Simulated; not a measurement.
# BaGaH2, a composed functional: a self-consistent calculation at fixed positions

Program: an electronic-structure code (development build), plane waves with its own PAW datasets. The cell is a known structure type with other elements put in, then strained and with its atoms displaced. It was generated, and needn't be a real material.

## Input

Lengths are in Å, energies in eV and positions fractional. Keys for the starting density, mixing and convergence are left out.

```yaml
crystal:
  lattice:
    - [4.189211, -0.080614, -0.007026]
    - [-2.164419, 3.727916, 0.056447]
    - [-0.008165, 0.071031, 4.855026]
  atoms:
    - { symbol: Ba, position: [0.002878, 0.013917, 0.990162] }
    - { symbol: Ga, position: [0.661451, 0.323697, 0.557255] }
    - { symbol: H, position: [0.672136, 0.324821, 0.880941] }
    - { symbol: H, position: [0.33027, 0.666319, 0.44985] }
kpoints:
  mp_grid: { grid: [5, 5, 4], shift: [0.0, 0.0, 0.0] }
magnetization:
  spin_polarized: false
scf:
  occupations: { method: gaussian, width: 0.1748 }
  lower_state_search: "off"
hamiltonian:
  pseudopotentials: { kind: paw }
  xc: { exchange: r2scan, correlation: pbesol }
basis:
  ecutwfc: 500
```

## Result

- Free energy: -9801.7304 eV per cell, -2450.4326 eV per atom (its zero depends on the PAW datasets)
- Energy extrapolated to zero smearing: -9801.7155 eV per cell
- Valence electrons: 25
- k-points at the start of the run: 51
- Spin: not polarised

Electrons near each atom are the smooth valence density's integral over a sphere (radii in Å: Ba 1.40, Ga 1.40, H 0.66). The spheres may overlap, only waves up to 11 Å⁻¹ are summed, and the values aren't ionic charges.

| Atom | Electrons |
|---|---|
| Ba 1 | 7.42 |
| Ga 2 | 12.07 |
| H 3 | 0.76 |
| H 4 | 0.52 |

Long-wave Fourier components of the smooth valence density, as its integral over the cell times exp(-iG·r), in electrons:

| h k l | d, Å | Re | Im |
|---|---|---|---|
| 0 0 1 | 4.854 | -4.52 | 4.52 |
| 1 -1 0 | 3.701 | -1.45 | -8.30 |
| 0 1 0 | 3.684 | -0.56 | -9.52 |
| 1 0 0 | 3.582 | -1.48 | 8.43 |
| 0 1 1 | 2.976 | 10.6 | 4.89 |
| 1 -1 -1 | 2.967 | 4.51 | 7.99 |
| 1 -1 1 | 2.920 | 10.8 | 4.68 |
| 1 0 1 | 2.899 | 4.42 | -7.62 |
| 0 1 -1 | 2.895 | 3.56 | 7.36 |
| 1 0 -1 | 2.866 | 10.8 | -4.42 |
| 0 0 2 | 2.427 | 8.56 | -3.92 |
| 1 -2 0 | 2.155 | 9.68 | -0.51 |
| 2 -1 0 | 2.094 | 9.35 | 0.06 |
| 1 1 0 | 2.084 | 9.27 | 0.58 |

This state isn't known to be the ground state.
